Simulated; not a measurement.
# Ir4Sr2, PBE +U: a self-consistent calculation at fixed positions

Program: an electronic-structure code (development build), plane waves with its own PAW datasets. The cell matches entry 2310983 of the Crystallography Open Database, at 0.991 times its volume per atom.

## Input

Lengths are in Å, energies in eV and positions fractional. Keys for the starting density, mixing and convergence are left out.

```yaml
crystal:
  lattice:
    - [0.0, 3.83844961, 3.83844961]
    - [3.83844961, 0.0, 3.83844961]
    - [3.83844961, 3.83844961, 0.0]
  atoms:
    - { symbol: Ir, position: [0.625, 0.625, 0.625], spin: 1.0 }
    - { symbol: Ir, position: [0.125, 0.625, 0.625], spin: -1.0 }
    - { symbol: Ir, position: [0.625, 0.625, 0.125], spin: 1.0 }
    - { symbol: Ir, position: [0.625, 0.125, 0.625], spin: -1.0 }
    - { symbol: Sr, position: [0.0, 0.0, 0.0] }
    - { symbol: Sr, position: [0.25, 0.25, 0.25] }
kpoints:
  mp_grid: { grid: [4, 4, 4], shift: [0.0, 0.0, 0.0] }
magnetization:
  spin_polarized: true
scf:
  occupations: { method: fermi_dirac }
  lower_state_search: "off"
hamiltonian:
  pseudopotentials: { kind: paw }
  xc: pbe
  hubbard:
    projectors: all-electron-ortho-atomic
    sites:
      - { l: d, u_eff: 0.57, site: 0 }
      - { l: d, u_eff: 0.57, site: 1 }
      - { l: d, u_eff: 0.57, site: 2 }
      - { l: d, u_eff: 0.57, site: 3 }
basis:
  ecutwfc: 420
```

## Result

- Free energy: -54829.5610 eV per cell, -9138.2602 eV per atom (its zero depends on the PAW datasets)
- Energy extrapolated to zero smearing: -54829.4756 eV per cell
- Valence electrons: 88
- k-points at the start of the run: 36 (the crystal's symmetry wasn't imposed)
- Spin: collinear, with every site's spin moment under 0.01 μB

Electrons near each atom are the smooth valence density's integral over a sphere (radii in Å: Ir 1.40, Sr 1.40). The spheres may overlap, only waves up to 11 Å⁻¹ are summed, and the values aren't ionic charges.

| Atom | Electrons |
|---|---|
| Ir 1 | 16.02 |
| Ir 2 | 16.02 |
| Ir 3 | 16.02 |
| Ir 4 | 16.02 |
| Sr 5 | 8.25 |
| Sr 6 | 8.25 |

Long-wave Fourier components of the smooth valence density, as its integral over the cell times exp(-iG·r), in electrons:

| h k l | d, Å | Re | Im |
|---|---|---|---|
| 0 0 1 | 4.432 | -11.9 | 11.9 |
| 0 1 0 | 4.432 | -11.9 | 11.9 |
| 1 0 0 | 4.432 | -11.9 | 11.9 |
| 1 1 1 | 4.432 | -11.9 | -11.9 |
| 0 1 -1 | 2.714 | 7.93 | 0.00 |
| 1 0 -1 | 2.714 | 7.93 | 0.00 |
| 1 1 2 | 2.714 | 7.93 | 0.00 |
| 1 2 1 | 2.714 | 7.93 | 0.00 |
| 1 -1 0 | 2.714 | 7.93 | 0.00 |
| 2 1 1 | 2.714 | 7.93 | 0.00 |
| 0 1 2 | 2.315 | 13.4 | 13.4 |
| 0 2 1 | 2.315 | 13.4 | 13.4 |
| 1 0 2 | 2.315 | 13.4 | 13.4 |
| 1 1 -1 | 2.315 | 13.4 | -13.4 |

This state isn't known to be the ground state.
